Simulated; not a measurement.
# F6Rb2Co, a composed functional: a self-consistent calculation at fixed positions

Program: an electronic-structure code (development build), plane waves with its own PAW datasets. The cell matches entry 1532030 of the Crystallography Open Database, at 0.995 times its volume per atom.

## Input

Lengths are in Å, energies in eV and positions fractional. Keys for the starting density, mixing and convergence are left out.

```yaml
crystal:
  lattice:
    - [0.0, 4.222538, 4.222538]
    - [4.222538, 0.0, 4.222538]
    - [4.222538, 4.222538, 0.0]
  atoms:
    - { symbol: F, position: [0.805, 0.195, 0.195] }
    - { symbol: F, position: [0.195, 0.805, 0.195] }
    - { symbol: F, position: [0.195, 0.805, 0.805] }
    - { symbol: F, position: [0.805, 0.195, 0.805] }
    - { symbol: F, position: [0.195, 0.195, 0.805] }
    - { symbol: F, position: [0.805, 0.805, 0.195] }
    - { symbol: Rb, position: [0.25, 0.25, 0.25] }
    - { symbol: Rb, position: [0.75, 0.75, 0.75] }
    - { symbol: Co, position: [0.0, 0.0, 0.0] }
kpoints:
  mp_grid: { grid: [4, 4, 4], shift: [0.0, 0.0, 0.0] }
magnetization:
  spin_polarized: false
scf:
  occupations: { method: fermi_dirac }
  lower_state_search: "off"
hamiltonian:
  pseudopotentials: { kind: paw }
  xc: { exchange: { rpw86: 0.13, rpbe: 0.87 }, correlation: lda }
total_charge: -2
basis:
  ecutwfc: 420
```

## Result

- Free energy: -16713.6470 eV per cell, -1857.0719 eV per atom (its zero depends on the PAW datasets)
- Energy extrapolated to zero smearing: -16713.5913 eV per cell
- Valence electrons: 79
- k-points at the start of the run: 8
- Spin: not polarised

Electrons near each atom are the smooth valence density's integral over a sphere (radii in Å: F 0.96, Rb 1.40, Co 1.39). The spheres may overlap, only waves up to 11 Å⁻¹ are summed, and the values aren't ionic charges.

| Atom | Electrons |
|---|---|
| F 1 | 6.92 |
| F 2 | 6.92 |
| F 3 | 6.92 |
| F 4 | 6.92 |
| F 5 | 6.92 |
| F 6 | 6.92 |
| Rb 7 | 7.56 |
| Rb 8 | 7.56 |
| Co 9 | 22.55 |

Long-wave Fourier components of the smooth valence density, as its integral over the cell times exp(-iG·r), in electrons:

| h k l | d, Å | Re | Im |
|---|---|---|---|
| 0 0 1 | 4.876 | 27.9 | 0.00 |
| 0 1 0 | 4.876 | 27.9 | 0.00 |
| 1 0 0 | 4.876 | 27.9 | 0.00 |
| 1 1 1 | 4.876 | 27.9 | 0.00 |
| 0 1 1 | 4.223 | 18.2 | 0.00 |
| 1 0 1 | 4.223 | 18.2 | 0.00 |
| 1 1 0 | 4.223 | 18.2 | 0.00 |
| 0 1 -1 | 2.986 | 14.8 | 0.00 |
| 1 0 -1 | 2.986 | 14.8 | 0.00 |
| 1 1 2 | 2.986 | 14.8 | 0.00 |
| 1 2 1 | 2.986 | 14.8 | 0.00 |
| 1 -1 0 | 2.986 | 14.8 | 0.00 |
| 2 1 1 | 2.986 | 14.8 | 0.00 |
| 0 1 2 | 2.546 | 9.62 | 0.00 |

This state isn't known to be the ground state.
